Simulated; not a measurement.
# IrB6Ba2Ca, PBE: a self-consistent calculation at fixed positions

Program: an electronic-structure code (development build), plane waves with its own PAW datasets. The cell is a known structure type with other elements put in, then strained and with its atoms displaced. It was generated, and needn't be a real material.

## Input

Lengths are in Å, energies in eV and positions fractional. Keys for the starting density, mixing and convergence are left out.

```yaml
crystal:
  lattice:
    - [-0.00846, 4.199859, 4.335598]
    - [4.226161, -0.148431, 4.475569]
    - [3.956717, 4.070386, 0.121013]
  atoms:
    - { symbol: Ir, position: [0.513159, 0.486813, 0.484322] }
    - { symbol: B, position: [0.784703, 0.276506, 0.230679] }
    - { symbol: B, position: [0.269612, 0.707658, 0.283764] }
    - { symbol: B, position: [0.264021, 0.737454, 0.740734] }
    - { symbol: B, position: [0.733046, 0.290713, 0.729455] }
    - { symbol: B, position: [0.266891, 0.263918, 0.742445] }
    - { symbol: B, position: [0.744658, 0.714558, 0.277398] }
    - { symbol: Ba, position: [0.276732, 0.257024, 0.224884] }
    - { symbol: Ba, position: [0.765326, 0.756341, 0.727479] }
    - { symbol: Ca, position: [0.011488, 0.014293, 0.985252] }
kpoints:
  mp_grid: { grid: [4, 4, 4], shift: [0.0, 0.0, 0.5] }
magnetization:
  spin_polarized: false
scf:
  occupations: { method: fermi_dirac }
  lower_state_search: "off"
hamiltonian:
  pseudopotentials: { kind: paw }
  xc: pbe
basis:
  ecutwfc: 420
```

## Result

- Free energy: -26573.3620 eV per cell, -2657.3362 eV per atom (its zero depends on the PAW datasets)
- Energy extrapolated to zero smearing: -26573.2636 eV per cell
- Valence electrons: 65
- k-points at the start of the run: 32
- Spin: not polarised

Electrons near each atom are the smooth valence density's integral over a sphere (radii in Å: Ir 1.40, B 1.15, Ba 1.40, Ca 1.40). The spheres may overlap, only waves up to 11 Å⁻¹ are summed, and the values aren't ionic charges.

| Atom | Electrons |
|---|---|
| Ir 1 | 17.17 |
| B 2 | 2.91 |
| B 3 | 2.90 |
| B 4 | 2.63 |
| B 5 | 2.78 |
| B 6 | 2.71 |
| B 7 | 2.66 |
| Ba 8 | 7.56 |
| Ba 9 | 7.55 |
| Ca 10 | 9.49 |

Long-wave Fourier components of the smooth valence density, as its integral over the cell times exp(-iG·r), in electrons:

| h k l | d, Å | Re | Im |
|---|---|---|---|
| 0 1 0 | 5.082 | -8.22 | -1.92 |
| 1 0 0 | 4.864 | -6.59 | 0.56 |
| 1 1 1 | 4.841 | -6.50 | -1.86 |
| 0 0 1 | 4.658 | -6.45 | -0.52 |
| 1 1 0 | 4.339 | 13.0 | -0.11 |
| 1 0 1 | 4.202 | 13.0 | -0.31 |
| 0 1 1 | 4.083 | 12.6 | 0.83 |
| 1 2 1 | 3.069 | 20.2 | 0.69 |
| 1 -1 0 | 3.031 | 20.1 | -2.17 |
| 0 1 -1 | 3.021 | 20.0 | -3.38 |
| 2 1 1 | 3.017 | 19.7 | -2.11 |
| 1 0 -1 | 2.886 | 18.6 | -3.76 |
| 1 1 2 | 2.835 | 18.3 | 2.78 |
| 1 2 0 | 2.659 | -4.29 | -1.81 |

This state isn't known to be the ground state.
